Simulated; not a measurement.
# K2Cu4Se8Ga2, PBEsol: a self-consistent calculation at fixed positions

Program: an electronic-structure code (development build), plane waves with its own PAW datasets. The cell is a known structure type with other elements put in, at an estimated volume. It was generated, and needn't be a real material.

## Input

Lengths are in Å, energies in eV and positions fractional. Keys for the starting density, mixing and convergence are left out.

```yaml
crystal:
  lattice:
    - [-7.717462, 0.0, 0.0]
    - [0.0, 0.0, 5.70097]
    - [0.0, 9.482647, 2.850485]
  atoms:
    - { symbol: K, position: [0.75, 0.4399, 0.635] }
    - { symbol: K, position: [0.25, 0.0749, 0.365] }
    - { symbol: Cu, position: [0.0, 0.5208, 0.0] }
    - { symbol: Cu, position: [0.5, 0.5208, 0.0] }
    - { symbol: Se, position: [0.75, 0.0394, 0.4266] }
    - { symbol: Se, position: [0.25, 0.466, 0.5734] }
    - { symbol: Ga, position: [0.75, 0.3901, 0.221] }
    - { symbol: Ga, position: [0.25, 0.6111, 0.779] }
    - { symbol: Se, position: [0.9928, 0.8562, 0.781] }
    - { symbol: Se, position: [0.0072, 0.6372, 0.219] }
    - { symbol: Se, position: [0.5072, 0.8562, 0.781] }
    - { symbol: Se, position: [0.4928, 0.6372, 0.219] }
    - { symbol: Cu, position: [0.75, 0.893, 0.2162] }
    - { symbol: Cu, position: [0.25, 0.1092, 0.7838] }
    - { symbol: Se, position: [0.75, 0.2499, 0.0074] }
    - { symbol: Se, position: [0.25, 0.2573, 0.9926] }
kpoints:
  mp_grid: { grid: [3, 4, 2], shift: [0.0, 0.5, 0.0] }
magnetization:
  spin_polarized: false
scf:
  occupations: { method: fermi_dirac }
  lower_state_search: "off"
hamiltonian:
  pseudopotentials: { kind: paw }
  xc: pbesol
basis:
  ecutwfc: 420
```

## Result

- Free energy: -80273.4816 eV per cell, -5017.0926 eV per atom (its zero depends on the PAW datasets)
- Energy extrapolated to zero smearing: -80273.2647 eV per cell
- Valence electrons: 248
- k-points at the start of the run: 8
- Spin: not polarised

Electrons near each atom are the smooth valence density's integral over a sphere (radii in Å: K 1.40, Cu 1.40, Se 1.40, Ga 1.40). The spheres may overlap, only waves up to 11 Å⁻¹ are summed, and the values aren't ionic charges.

| Atom | Electrons |
|---|---|
| K 1 | 7.82 |
| K 2 | 7.82 |
| Cu 3 | 18.55 |
| Cu 4 | 18.55 |
| Se 5 | 14.95 |
| Se 6 | 14.95 |
| Ga 7 | 12.19 |
| Ga 8 | 12.19 |
| Se 9 | 15.00 |
| Se 10 | 15.00 |
| Se 11 | 15.00 |
| Se 12 | 15.00 |
| Cu 13 | 18.53 |
| Cu 14 | 18.53 |
| Se 15 | 15.01 |
| Se 16 | 15.01 |

Long-wave Fourier components of the smooth valence density, as its integral over the cell times exp(-iG·r), in electrons:

| h k l | d, Å | Re | Im |
|---|---|---|---|
| 0 0 1 | 9.483 | 53.0 | 0.00 |
| 1 0 1 | 5.986 | 57.6 | 0.00 |
| 1 0 -1 | 5.986 | -57.6 | 0.00 |
| 0 1 0 | 5.460 | -26.7 | 7.50 |
| 0 1 1 | 5.460 | -26.7 | 7.50 |
| 0 0 2 | 4.741 | -25.7 | 0.00 |
| 1 1 0 | 4.457 | -7.35 | 16.2 |
| 1 1 1 | 4.457 | 7.35 | -16.2 |
| 1 -1 0 | 4.457 | 7.35 | 16.2 |
| 1 -1 -1 | 4.457 | -7.35 | -16.2 |
| 0 1 2 | 4.234 | -36.1 | -17.2 |
| 0 1 -1 | 4.234 | -36.1 | -17.2 |
| 1 0 2 | 4.040 | 14.1 | 0.00 |
| 1 0 -2 | 4.040 | -14.1 | 0.00 |

This state isn't known to be the ground state.
